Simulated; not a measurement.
# CuCrS2, a composed functional: a self-consistent calculation at fixed positions

Program: an electronic-structure code (development build), plane waves with its own PAW datasets. The cell is strained, with displaced atoms. It was generated, and needn't be a real material.

## Input

Lengths are in Å, energies in eV and positions fractional. Keys for the starting density, mixing and convergence are left out.

```yaml
crystal:
  lattice:
    - [3.494824, -0.041509, -0.026454]
    - [-1.78336, 3.082383, 0.002097]
    - [-0.023394, -2.064091, 6.298598]
  atoms:
    - { symbol: Cu, position: [0.143415, 0.29474, 0.444123], spin: 1.0 }
    - { symbol: Cr, position: [0.935153, 0.905757, 0.984787], spin: -3.0 }
    - { symbol: S, position: [0.303671, 0.491762, 0.731861] }
    - { symbol: S, position: [0.806616, 0.590812, 0.278643] }
kpoints:
  mp_grid: { grid: [4, 4, 2], shift: [0, 0, 0] }
magnetization:
  spin_polarized: true
scf:
  occupations: { method: fermi_dirac }
hamiltonian:
  pseudopotentials: { kind: paw }
  xc: { preset: r2scan0, exx: 0.163 }
basis:
  ecutwfc: 500
```

## Result

The hybrid ran on the mesh above. Its free energy and density were then corrected to a 6×6×3 mesh, by adding the change that an r2SCAN run showed between the two meshes.

- Free energy: -11823.4517 eV per cell, -2955.8629 eV per atom (its zero depends on the PAW datasets)
- Valence electrons: 45
- k-points at the start of the run: 20
- Spin: collinear
- Total spin moment of the cell: about -3.0 μB

Electrons near each atom are the smooth valence density's integral over a sphere (radii in Å: Cu 1.40, Cr 1.40, S 1.32). The spheres may overlap, only waves up to 11 Å⁻¹ are summed, and the values aren't ionic charges. The spin moments are the program's own, from other spheres that don't overlap.

| Atom | Electrons | Spin moment, μB |
|---|---|---|
| Cu 1 | 19.56 | 0.17 |
| Cr 2 | 12.98 | -3.15 |
| S 3 | 5.96 | 0.17 |
| S 4 | 5.59 | 0.12 |

Long-wave Fourier components of the smooth valence density, as the integral over the cell of the density times exp(-iG·r), in electrons:

| h k l | d, Å | Re | Im |
|---|---|---|---|
| 0 0 1 | 6.290 | -5.69 | -4.81 |
| 0 0 2 | 3.145 | 15.3 | 11.8 |
| 1 -1 0 | 3.031 | 19.3 | 10.0 |
| 0 1 -1 | 3.025 | 15.9 | 16.5 |
| 1 0 0 | 2.959 | 17.5 | -7.67 |
| 1 -1 1 | 2.908 | 0.40 | -14.1 |
| 0 1 0 | 2.905 | -1.01 | -7.40 |
| 1 0 -1 | 2.876 | -0.45 | 17.9 |
| 1 -1 -1 | 2.582 | 0.42 | -10.2 |
| 0 1 -2 | 2.577 | 0.24 | -5.01 |
| 1 0 1 | 2.515 | -0.85 | 9.67 |
| 1 0 -2 | 2.370 | 8.09 | -11.4 |
| 0 1 1 | 2.369 | 6.38 | 17.5 |
| 1 -1 2 | 2.369 | 6.77 | 12.9 |

This state isn't known to be the ground state. The atoms' spin moments are those before the correction to the finer mesh. A hybrid can settle in a wrong state on a partly filled d or f shell, so these values are doubtful.
